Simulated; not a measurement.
# La2Hg4, a composed functional: a self-consistent calculation at fixed positions

Program: an electronic-structure code (development build), plane waves with its own PAW datasets. The cell is a known structure type with other elements put in, at an estimated volume. It was generated, and needn't be a real material.

## Input

Lengths are in Å, energies in eV and positions fractional. Keys for the starting density, mixing and convergence are left out.

```yaml
crystal:
  lattice:
    - [2.437588, 4.222022, 0.0]
    - [-2.437588, 4.222022, 0.0]
    - [0.0, 0.0, 7.520026]
  atoms:
    - { symbol: La, position: [0.0, 0.0, 0.25] }
    - { symbol: La, position: [0.0, 0.0, 0.75] }
    - { symbol: Hg, position: [0.3333, 0.3334, 0.46] }
    - { symbol: Hg, position: [0.6666, 0.6667, 0.96] }
    - { symbol: Hg, position: [0.3333, 0.3334, 0.04] }
    - { symbol: Hg, position: [0.6667, 0.6667, 0.54] }
kpoints:
  mp_grid: { grid: [4, 4, 3], shift: [0.0, 0.0, 0.5] }
magnetization:
  spin_polarized: false
scf:
  occupations: { method: fermi_dirac }
  lower_state_search: "off"
hamiltonian:
  pseudopotentials: { kind: paw }
  xc:
    exchange: { pbe: { weight: 1.0, kappa: 0.627, mu: 0.1571 } }
    correlation: lyp
basis:
  ecutwfc: 420
```

## Result

- Free energy: -67121.6609 eV per cell, -11186.9435 eV per atom (its zero depends on the PAW datasets)
- Energy extrapolated to zero smearing: -67121.5635 eV per cell
- Valence electrons: 102
- k-points at the start of the run: 17
- Spin: not polarised

Electrons near each atom are the smooth valence density's integral over a sphere (radii in Å: La 1.40, Hg 1.40). The spheres may overlap, only waves up to 11 Å⁻¹ are summed, and the values aren't ionic charges.

| Atom | Electrons |
|---|---|
| La 1 | 8.23 |
| La 2 | 8.23 |
| Hg 3 | 18.72 |
| Hg 4 | 18.72 |
| Hg 5 | 18.72 |
| Hg 6 | 18.72 |

Long-wave Fourier components of the smooth valence density, as its integral over the cell times exp(-iG·r), in electrons:

| h k l | d, Å | Re | Im |
|---|---|---|---|
| 0 1 0 | 4.222 | -18.6 | 0.01 |
| 1 0 0 | 4.222 | -18.6 | 0.00 |
| 1 1 0 | 4.222 | -18.6 | 0.00 |
| 0 0 2 | 3.760 | 40.3 | 0.00 |
| 0 1 1 | 3.682 | -12.5 | 0.00 |
| 0 1 -1 | 3.682 | 12.5 | 0.00 |
| 1 1 1 | 3.682 | 12.5 | -0.01 |
| 1 1 -1 | 3.682 | -12.5 | 0.00 |
| 1 0 1 | 3.682 | -12.5 | -0.01 |
| 1 0 -1 | 3.682 | 12.5 | 0.00 |
| 0 1 2 | 2.808 | -27.7 | 0.01 |
| 0 1 -2 | 2.808 | -27.7 | 0.01 |
| 1 0 2 | 2.808 | -27.6 | -0.01 |
| 1 0 -2 | 2.808 | -27.7 | 0.00 |

This state isn't known to be the ground state.
